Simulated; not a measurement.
# H4Hf2, PBE: a self-consistent calculation at fixed positions

Program: an electronic-structure code (development build), plane waves with its own PAW datasets. The cell is a slab in vacuum. It was generated, and needn't be a real material.

## Input

Lengths are in Å, energies in eV and positions fractional. Keys for the starting density, mixing and convergence are left out.

```yaml
crystal:
  lattice:
    - [3.248426, 0.0, 0.0]
    - [-1.515396, -3.011241, 0.0]
    - [0.0, 0.0, 16.449757]
  atoms:
    - { symbol: H, position: [0.819428, 0.212921, 0.048187] }
    - { symbol: H, position: [0.257812, 0.833463, 0.213464] }
    - { symbol: H, position: [0.478659, 0.485396, 0.133182] }
    - { symbol: H, position: [0.922545, 0.130069, 0.292391] }
    - { symbol: Hf, position: [0.144956, 0.80242, 0.083076] }
    - { symbol: Hf, position: [0.563168, 0.452637, 0.252882] }
kpoints:
  mp_grid: { grid: [6, 6, 1], shift: [0.0, 0.0, 0.0] }
magnetization:
  spin_polarized: false
scf:
  occupations: { method: fermi_dirac }
  lower_state_search: "off"
hamiltonian:
  pseudopotentials: { kind: paw }
  xc: pbe
basis:
  ecutwfc: 420
```

## Result

- Free energy: -31507.0997 eV per cell, -5251.1833 eV per atom (its zero depends on the PAW datasets)
- Energy extrapolated to zero smearing: -31507.0553 eV per cell
- Valence electrons: 56
- k-points at the start of the run: 20
- Spin: not polarised

Electrons near each atom are the smooth valence density's integral over a sphere (radii in Å: H 0.66, Hf 1.40). The spheres may overlap, only waves up to 11 Å⁻¹ are summed, and the values aren't ionic charges.

| Atom | Electrons |
|---|---|
| H 1 | 0.72 |
| H 2 | 0.73 |
| H 3 | 0.73 |
| H 4 | 0.71 |
| Hf 5 | 23.98 |
| Hf 6 | 24.03 |

Long-wave Fourier components of the smooth valence density, as its integral over the cell times exp(-iG·r), in electrons:

| h k l | d, Å | Re | Im |
|---|---|---|---|
| 0 0 1 | 16.450 | 23.3 | -41.3 |
| 0 0 2 | 8.225 | -13.1 | -21.6 |
| 0 0 3 | 5.483 | 1.16 | 0.06 |
| 0 0 4 | 4.112 | 10.7 | -20.0 |
| 0 0 5 | 3.290 | -18.0 | -28.4 |
| 0 1 0 | 3.011 | -10.7 | 10.6 |
| 0 1 1 | 2.962 | 7.56 | 26.9 |
| 0 1 -1 | 2.962 | 1.73 | 0.40 |
| 1 0 0 | 2.902 | -5.00 | -6.60 |
| 1 0 1 | 2.858 | 8.36 | -1.07 |
| 1 0 -1 | 2.858 | 9.11 | -21.2 |
| 0 1 2 | 2.828 | 31.9 | 7.59 |
| 0 1 -2 | 2.828 | 4.19 | 16.6 |
| 1 -1 0 | 2.815 | 3.33 | -23.5 |

This state isn't known to be the ground state.
